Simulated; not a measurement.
# H8Li2B2, PBE: a self-consistent calculation at fixed positions

Program: an electronic-structure code (development build), plane waves with its own PAW datasets. The cell is strained, with displaced atoms. It was generated, and needn't be a real material.

## Input

Lengths are in Å, energies in eV and positions fractional. Keys for the starting density, mixing and convergence are left out.

```yaml
crystal:
  lattice:
    - [-6.197081, -0.122644, 0.132213]
    - [-0.104702, -2.744675, 2.752082]
    - [-0.003782, 2.654502, 2.661652]
  atoms:
    - { symbol: H, position: [0.750597, 0.216271, 0.753771] }
    - { symbol: H, position: [0.237376, 0.756017, 0.170794] }
    - { symbol: Li, position: [0.992597, 0.007397, 0.008616] }
    - { symbol: Li, position: [0.500896, 0.014232, 0.00841] }
    - { symbol: B, position: [0.737292, 0.014085, 0.47617] }
    - { symbol: B, position: [0.258908, 0.503798, 0.04229] }
    - { symbol: H, position: [0.905979, 0.812791, 0.472188] }
    - { symbol: H, position: [0.094371, 0.458872, 0.839926] }
    - { symbol: H, position: [0.601528, 0.832345, 0.481073] }
    - { symbol: H, position: [0.409209, 0.488046, 0.838613] }
    - { symbol: H, position: [0.741491, 0.258769, 0.223284] }
    - { symbol: H, position: [0.255488, 0.243594, 0.258513] }
kpoints:
  mp_grid: { grid: [3, 5, 5], shift: [0.0, 0.5, 0.5] }
magnetization:
  spin_polarized: false
scf:
  occupations: { method: gaussian, width: 0.0173 }
  lower_state_search: "off"
hamiltonian:
  pseudopotentials: { kind: paw }
  xc: pbe
basis:
  ecutwfc: 420
```

## Result

- Free energy: -851.0706 eV per cell, -70.9225 eV per atom (its zero depends on the PAW datasets)
- Energy extrapolated to zero smearing: -851.0706 eV per cell
- Valence electrons: 20
- k-points at the start of the run: 38
- Spin: not polarised

Electrons near each atom are the smooth valence density's integral over a sphere (radii in Å: H 0.66, Li 1.40, B 1.15). The spheres may overlap, only waves up to 11 Å⁻¹ are summed, and the values aren't ionic charges.

| Atom | Electrons |
|---|---|
| H 1 | 0.73 |
| H 2 | 0.89 |
| Li 3 | 2.86 |
| Li 4 | 2.89 |
| B 5 | 3.50 |
| B 6 | 3.64 |
| H 7 | 0.75 |
| H 8 | 0.74 |
| H 9 | 0.85 |
| H 10 | 0.79 |
| H 11 | 0.71 |
| H 12 | 0.74 |

Long-wave Fourier components of the smooth valence density, as its integral over the cell times exp(-iG·r), in electrons:

| h k l | d, Å | Re | Im |
|---|---|---|---|
| 1 0 0 | 6.190 | -0.33 | 0.16 |
| 0 1 0 | 3.882 | 3.45 | -0.89 |
| 0 0 1 | 3.759 | 3.82 | -1.42 |
| 1 1 0 | 3.375 | 0.71 | 5.08 |
| 1 0 1 | 3.216 | -0.72 | -4.52 |
| 1 0 -1 | 3.210 | 0.81 | -4.56 |
| 1 -1 0 | 3.209 | -0.81 | 4.45 |
| 2 0 0 | 3.095 | -1.08 | -0.08 |
| 0 1 1 | 2.704 | 0.16 | -2.30 |
| 0 1 -1 | 2.697 | -0.36 | -0.04 |
| 1 1 1 | 2.515 | 1.09 | 0.21 |
| 1 1 -1 | 2.507 | 1.25 | 0.09 |
| 2 1 0 | 2.489 | 2.91 | 1.03 |
| 1 -1 -1 | 2.442 | -0.22 | 0.11 |

This state isn't known to be the ground state.
